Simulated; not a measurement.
# BaCoO3, revPBE: a self-consistent calculation at fixed positions

Program: an electronic-structure code (development build), plane waves with its own PAW datasets. The cell is a known structure type with other elements put in, at an estimated volume. It was generated, and needn't be a real material.

## Input

Lengths are in Å, energies in eV and positions fractional. Keys for the starting density, mixing and convergence are left out.

```yaml
crystal:
  lattice:
    - [3.95720274, 0.0, 0.0]
    - [0.01084289, 3.95718265, 0.0]
    - [0.01084289, 0.01081375, 3.9571726]
  atoms:
    - { symbol: Ba, position: [0.0, 0.0, 0.0] }
    - { symbol: Co, position: [0.4847, 0.4847, 0.4847] }
    - { symbol: O, position: [0.5088, 0.5088, 0.0183] }
    - { symbol: O, position: [0.0183, 0.5088, 0.5088] }
    - { symbol: O, position: [0.5088, 0.0183, 0.5088] }
kpoints:
  mp_grid: { grid: [5, 5, 5], shift: [0.0, 0.0, 0.0] }
magnetization:
  spin_polarized: false
scf:
  occupations: { method: methfessel_paxton, width: 0.0553 }
  lower_state_search: "off"
hamiltonian:
  pseudopotentials: { kind: paw }
  xc: revpbe
basis:
  ecutwfc: 420
```

## Result

- Free energy: -12792.2300 eV per cell, -2558.4460 eV per atom (its zero depends on the PAW datasets)
- Energy extrapolated to zero smearing: -12792.2289 eV per cell
- Valence electrons: 45
- k-points at the start of the run: 19
- Spin: not polarised

Electrons near each atom are the smooth valence density's integral over a sphere (radii in Å: Ba 1.40, Co 1.39, O 0.95). The spheres may overlap, only waves up to 11 Å⁻¹ are summed, and the values aren't ionic charges.

| Atom | Electrons |
|---|---|
| Ba 1 | 7.44 |
| Co 2 | 17.36 |
| O 3 | 5.61 |
| O 4 | 5.61 |
| O 5 | 5.61 |

Long-wave Fourier components of the smooth valence density, as the integral over the cell of the density times exp(-iG·r), in electrons:

| h k l | d, Å | Re | Im |
|---|---|---|---|
| 0 0 1 | 3.957 | -13.7 | -1.36 |
| 0 1 0 | 3.957 | -13.7 | -1.36 |
| 1 0 0 | 3.957 | -13.7 | -1.36 |
| 0 1 1 | 2.802 | 10.5 | 3.30 |
| 1 0 1 | 2.802 | 10.5 | 3.30 |
| 1 1 0 | 2.802 | 10.5 | 3.30 |
| 0 1 -1 | 2.794 | 10.7 | 0.00 |
| 1 0 -1 | 2.794 | 10.7 | 0.00 |
| 1 -1 0 | 2.794 | 10.7 | 0.00 |
| 1 1 1 | 2.291 | 1.97 | -5.48 |
| 1 -1 1 | 2.283 | 1.78 | -1.84 |
| 1 1 -1 | 2.283 | 1.78 | -1.84 |
| 1 -1 -1 | 2.283 | 1.78 | 1.84 |
| 0 0 2 | 1.979 | 18.8 | 0.48 |

This state isn't known to be the ground state. Spin polarisation was switched off, and a magnetic state may lie much lower.
